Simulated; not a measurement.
# F6FeNb, PBE: a self-consistent calculation at fixed positions

Program: an electronic-structure code (development build), plane waves with its own PAW datasets. The cell is strained, with displaced atoms. It was generated, and needn't be a real material.

## Input

Lengths are in Å, energies in eV and positions fractional. Keys for the starting density, mixing and convergence are left out.

```yaml
crystal:
  lattice:
    - [2.651919, 4.626514, 0.060536]
    - [-2.705119, 4.657229, 0.067949]
    - [0.011254, -3.029737, 4.680368]
  atoms:
    - { symbol: F, position: [0.3684, 0.142569, 0.267618] }
    - { symbol: F, position: [0.746213, 0.354149, 0.264548] }
    - { symbol: F, position: [0.169138, 0.731347, 0.256731] }
    - { symbol: F, position: [0.630131, 0.803732, 0.722604] }
    - { symbol: F, position: [0.267873, 0.660583, 0.733782] }
    - { symbol: F, position: [0.830975, 0.263356, 0.731669] }
    - { symbol: Fe, position: [0.013302, 0.999358, 0.004272] }
    - { symbol: Nb, position: [0.484786, 0.527144, 0.513955] }
kpoints:
  mp_grid: { grid: [4, 4, 4], shift: [0.5, 0.0, 0.0] }
magnetization:
  spin_polarized: false
scf:
  occupations: { method: fermi_dirac }
  lower_state_search: "off"
hamiltonian:
  pseudopotentials: { kind: paw }
  xc: pbe
basis:
  ecutwfc: 420
```

## Result

- Free energy: -13883.6905 eV per cell, -1735.4613 eV per atom (its zero depends on the PAW datasets)
- Energy extrapolated to zero smearing: -13883.5871 eV per cell
- Valence electrons: 71
- k-points at the start of the run: 32
- Spin: not polarised

Electrons near each atom are the smooth valence density's integral over a sphere (radii in Å: F 0.96, Fe 1.40, Nb 1.40). The spheres may overlap, only waves up to 11 Å⁻¹ are summed, and the values aren't ionic charges.

| Atom | Electrons |
|---|---|
| F 1 | 6.71 |
| F 2 | 6.73 |
| F 3 | 6.77 |
| F 4 | 6.87 |
| F 5 | 6.86 |
| F 6 | 6.74 |
| Fe 7 | 15.38 |
| Nb 8 | 13.11 |

Long-wave Fourier components of the smooth valence density, as its integral over the cell times exp(-iG·r), in electrons:

| h k l | d, Å | Re | Im |
|---|---|---|---|
| 0 0 1 | 4.722 | 0.28 | 0.18 |
| 0 1 0 | 4.450 | 2.07 | 2.74 |
| 1 0 0 | 4.404 | 1.08 | -1.92 |
| 1 1 -1 | 4.374 | 0.49 | -1.40 |
| 1 1 0 | 3.931 | 29.8 | -4.53 |
| 0 1 -1 | 3.866 | 29.1 | 0.77 |
| 1 0 -1 | 3.847 | 28.8 | 0.64 |
| 0 1 1 | 2.842 | 9.96 | -2.97 |
| 1 0 1 | 2.826 | 11.5 | -2.14 |
| 1 1 -2 | 2.779 | 10.1 | 2.96 |
| 1 2 -1 | 2.692 | 5.41 | -5.11 |
| 1 -1 0 | 2.678 | 2.10 | 0.21 |
| 2 1 -1 | 2.666 | 4.09 | -0.53 |
| 1 1 1 | 2.448 | 7.53 | 1.31 |

This state isn't known to be the ground state.
